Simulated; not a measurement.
# MnO3Bi, PBE +U: a self-consistent calculation at fixed positions

Program: an electronic-structure code (development build), plane waves with its own PAW datasets. The cell is a known structure type with other elements put in, at an estimated volume. It was generated, and needn't be a real material.

## Input

Lengths are in Å, energies in eV and positions fractional. Keys for the starting density, mixing and convergence are left out.

```yaml
crystal:
  lattice:
    - [4.1231455, 0.0, 0.0]
    - [0.0, 4.1231455, 0.0]
    - [0.0, 0.0, 4.1231455]
  atoms:
    - { symbol: Mn, position: [0.0, 0.0, 0.0], spin: 4.5 }
    - { symbol: O, position: [0.5, 0.0, 0.0] }
    - { symbol: O, position: [0.0, 0.5, 0.0] }
    - { symbol: O, position: [0.0, 0.0, 0.5] }
    - { symbol: Bi, position: [0.5, 0.5, 0.5] }
kpoints:
  mp_grid: { grid: [5, 5, 5], shift: [0.0, 0.0, 0.0] }
magnetization:
  spin_polarized: true
scf:
  occupations: { method: fermi_dirac, width: 0.0473 }
hamiltonian:
  pseudopotentials: { kind: paw }
  xc: pbe
  hubbard:
    sites: [{ species: Mn, l: d, u_eff: 6.38 }]
    projectors: all-electron-ortho-atomic
basis:
  ecutwfc: 420
```

## Result

- Free energy: -17993.3217 eV per cell, -3598.6643 eV per atom (its zero depends on the PAW datasets)
- Energy extrapolated to zero smearing: -17993.3184 eV per cell
- Valence electrons: 48
- k-points at the start of the run: 10
- Spin: collinear
- Total spin moment of the cell: about 4.0 μB

Electrons near each atom are the smooth valence density's integral over a sphere (radii in Å: Mn 1.40, O 0.95, Bi 1.40). The spheres may overlap, only waves up to 11 Å⁻¹ are summed, and the values aren't ionic charges. The spin moments are the program's own, from other spheres that don't overlap.

| Atom | Electrons | Spin moment, μB |
|---|---|---|
| Mn 1 | 14.54 | 3.81 |
| O 2 | 5.55 | -0.14 |
| O 3 | 5.55 | -0.14 |
| O 4 | 5.55 | -0.14 |
| Bi 5 | 12.27 | 0.03 |

Eigenvalues of the Hubbard occupation matrices (spin up; spin down):

- Mn 1 3d: 0.84 0.84 1.00 1.00 1.00; 0.04 0.04 0.04 0.13 0.13

Long-wave Fourier components of the smooth valence density, as the integral over the cell of the density times exp(-iG·r), in electrons:

| h k l | d, Å | Re | Im |
|---|---|---|---|
| 0 0 1 | 4.123 | 7.03 | 0.00 |
| 0 1 0 | 4.123 | 7.03 | 0.00 |
| 1 0 0 | 4.123 | 7.03 | 0.00 |
| 0 1 1 | 2.916 | 13.2 | 0.00 |
| 0 1 -1 | 2.916 | 13.2 | 0.00 |
| 1 0 1 | 2.916 | 13.2 | 0.00 |
| 1 0 -1 | 2.916 | 13.2 | 0.00 |
| 1 1 0 | 2.916 | 13.2 | 0.00 |
| 1 -1 0 | 2.916 | 13.2 | 0.00 |
| 1 1 1 | 2.381 | -8.21 | 0.00 |
| 1 1 -1 | 2.381 | -8.21 | 0.00 |
| 1 -1 1 | 2.381 | -8.21 | 0.00 |
| 1 -1 -1 | 2.381 | -8.21 | 0.00 |
| 0 0 2 | 2.062 | 21.8 | 0.00 |

This state isn't known to be the ground state.
